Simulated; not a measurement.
# Se3TiZr, a composed functional: a self-consistent calculation at fixed positions

Program: an electronic-structure code (development build), plane waves with its own PAW datasets. The cell is a crystal's, with a point defect. It was generated, and needn't be a real material.

## Input

Lengths are in Å, energies in eV and positions fractional. Keys for the starting density, mixing and convergence are left out.

```yaml
crystal:
  lattice:
    - [5.89934, 0.001681, -0.001941]
    - [0.001011, 3.547436, -0.00049]
    - [-0.001973, -0.000828, 5.994161]
  atoms:
    - { symbol: Se, position: [0.266216, 0.020442, 0.324138] }
    - { symbol: Ti, position: [0.048868, 0.036849, 0.999016] }
    - { symbol: Se, position: [0.290752, 0.535541, 0.83116] }
    - { symbol: Se, position: [0.740477, 0.453036, 0.194953] }
    - { symbol: Zr, position: [0.016178, 0.546171, 0.459591] }
kpoints:
  mp_grid: { grid: [3, 5, 3], shift: [0.0, 0.0, 0.0] }
magnetization:
  spin_polarized: false
scf:
  occupations: { method: fermi_dirac, width: 0.0569 }
  lower_state_search: "off"
hamiltonian:
  pseudopotentials: { kind: paw }
  xc: { exchange: r2scan, correlation: pbesol }
basis:
  ecutwfc: 500
```

## Result

- Free energy: -23165.9529 eV per cell, -4633.1906 eV per atom (its zero depends on the PAW datasets)
- Energy extrapolated to zero smearing: -23165.9283 eV per cell
- Valence electrons: 72
- k-points at the start of the run: 23
- Spin: not polarised

Electrons near each atom are the smooth valence density's integral over a sphere (radii in Å: Se 1.40, Ti 1.40, Zr 1.40). The spheres may overlap, only waves up to 11 Å⁻¹ are summed, and the values aren't ionic charges.

| Atom | Electrons |
|---|---|
| Se 1 | 15.46 |
| Ti 2 | 10.95 |
| Se 3 | 15.16 |
| Se 4 | 15.29 |
| Zr 5 | 10.36 |

Long-wave Fourier components of the smooth valence density, as its integral over the cell times exp(-iG·r), in electrons:

| h k l | d, Å | Re | Im |
|---|---|---|---|
| 0 0 1 | 5.994 | 6.33 | -16.2 |
| 1 0 0 | 5.899 | 13.3 | -18.0 |
| 1 0 -1 | 4.206 | -12.0 | 5.15 |
| 1 0 1 | 4.203 | 11.0 | -0.86 |
| 0 1 0 | 3.547 | -10.1 | -2.28 |
| 0 1 -1 | 3.053 | 4.89 | 5.05 |
| 0 1 1 | 3.053 | -7.07 | -10.3 |
| 1 1 0 | 3.041 | 7.14 | -12.8 |
| 1 -1 0 | 3.039 | -0.59 | -12.4 |
| 0 0 2 | 2.997 | -8.41 | 14.1 |
| 2 0 0 | 2.950 | -19.2 | 0.60 |
| 1 1 -1 | 2.712 | 40.2 | -3.85 |
| 1 1 1 | 2.711 | -10.5 | 4.38 |
| 1 -1 -1 | 2.711 | 38.4 | 2.93 |

This state isn't known to be the ground state.
